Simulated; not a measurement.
# Mo2Rb4O8, PBE: a self-consistent calculation at fixed positions

Program: an electronic-structure code (development build), plane waves with its own PAW datasets. The cell is strained, with displaced atoms. It was generated, and needn't be a real material.

## Input

Lengths are in Å, energies in eV and positions fractional. Keys for the starting density, mixing and convergence are left out.

```yaml
crystal:
  lattice:
    - [-0.012703, 6.290402, -0.029751]
    - [6.582552, -3.158224, -0.016818]
    - [3.516015, 0.026744, -7.090161]
  atoms:
    - { symbol: Mo, position: [0.175577, 0.353359, 0.763878] }
    - { symbol: Mo, position: [0.834094, 0.661483, 0.229753] }
    - { symbol: Rb, position: [0.528185, 0.030956, 0.758254] }
    - { symbol: Rb, position: [0.495682, 0.975297, 0.231546] }
    - { symbol: O, position: [0.329751, 0.655779, 0.630867] }
    - { symbol: O, position: [0.655824, 0.326633, 0.37316] }
    - { symbol: O, position: [0.077554, 0.160587, 0.657021] }
    - { symbol: O, position: [0.920682, 0.833114, 0.358047] }
    - { symbol: Rb, position: [0.850831, 0.695174, 0.737255] }
    - { symbol: Rb, position: [0.150445, 0.303859, 0.261005] }
    - { symbol: O, position: [0.380724, 0.290913, 0.925026] }
    - { symbol: O, position: [0.090361, 0.715078, 0.070099] }
    - { symbol: O, position: [0.625955, 0.728911, 0.07085] }
    - { symbol: O, position: [0.907864, 0.283685, 0.923201] }
kpoints:
  mp_grid: { grid: [3, 3, 3], shift: [0.0, 0.0, 0.0] }
magnetization:
  spin_polarized: false
scf:
  occupations: { method: tetrahedron }
  lower_state_search: "off"
hamiltonian:
  pseudopotentials: { kind: paw }
  xc: pbe
basis:
  ecutwfc: 420
```

## Result

- Free energy: -27529.4766 eV per cell, -1966.3912 eV per atom (its zero depends on the PAW datasets)
- Valence electrons: 112
- k-points at the start of the run: 14
- Spin: not polarised

Electrons near each atom are the smooth valence density's integral over a sphere (radii in Å: Mo 1.40, Rb 1.40, O 0.95). The spheres may overlap, only waves up to 11 Å⁻¹ are summed, and the values aren't ionic charges.

| Atom | Electrons |
|---|---|
| Mo 1 | 13.85 |
| Mo 2 | 13.41 |
| Rb 3 | 7.47 |
| Rb 4 | 7.47 |
| O 5 | 5.69 |
| O 6 | 5.54 |
| O 7 | 5.67 |
| O 8 | 5.66 |
| Rb 9 | 7.48 |
| Rb 10 | 7.47 |
| O 11 | 5.60 |
| O 12 | 5.62 |
| O 13 | 5.58 |
| O 14 | 5.63 |

Long-wave Fourier components of the smooth valence density, as its integral over the cell times exp(-iG·r), in electrons:

| h k l | d, Å | Re | Im |
|---|---|---|---|
| 0 0 1 | 7.073 | 8.80 | 0.89 |
| 0 1 1 | 6.046 | 15.1 | -0.85 |
| 0 1 0 | 5.877 | -8.34 | 0.14 |
| 1 -1 0 | 5.564 | 9.91 | 1.13 |
| 1 0 0 | 5.528 | 10.5 | 0.70 |
| 1 0 1 | 4.909 | 17.4 | 0.51 |
| 1 -1 -1 | 4.884 | 18.0 | 0.45 |
| 1 -1 1 | 3.995 | -19.6 | 0.46 |
| 1 0 -1 | 3.955 | -18.3 | 0.16 |
| 0 1 2 | 3.900 | 21.1 | 0.57 |
| 0 1 -1 | 3.766 | -19.4 | 1.63 |
| 1 -2 -1 | 3.585 | -9.51 | 1.46 |
| 1 1 1 | 3.575 | -9.78 | 0.47 |
| 0 0 2 | 3.536 | -28.2 | -0.68 |

This state isn't known to be the ground state.
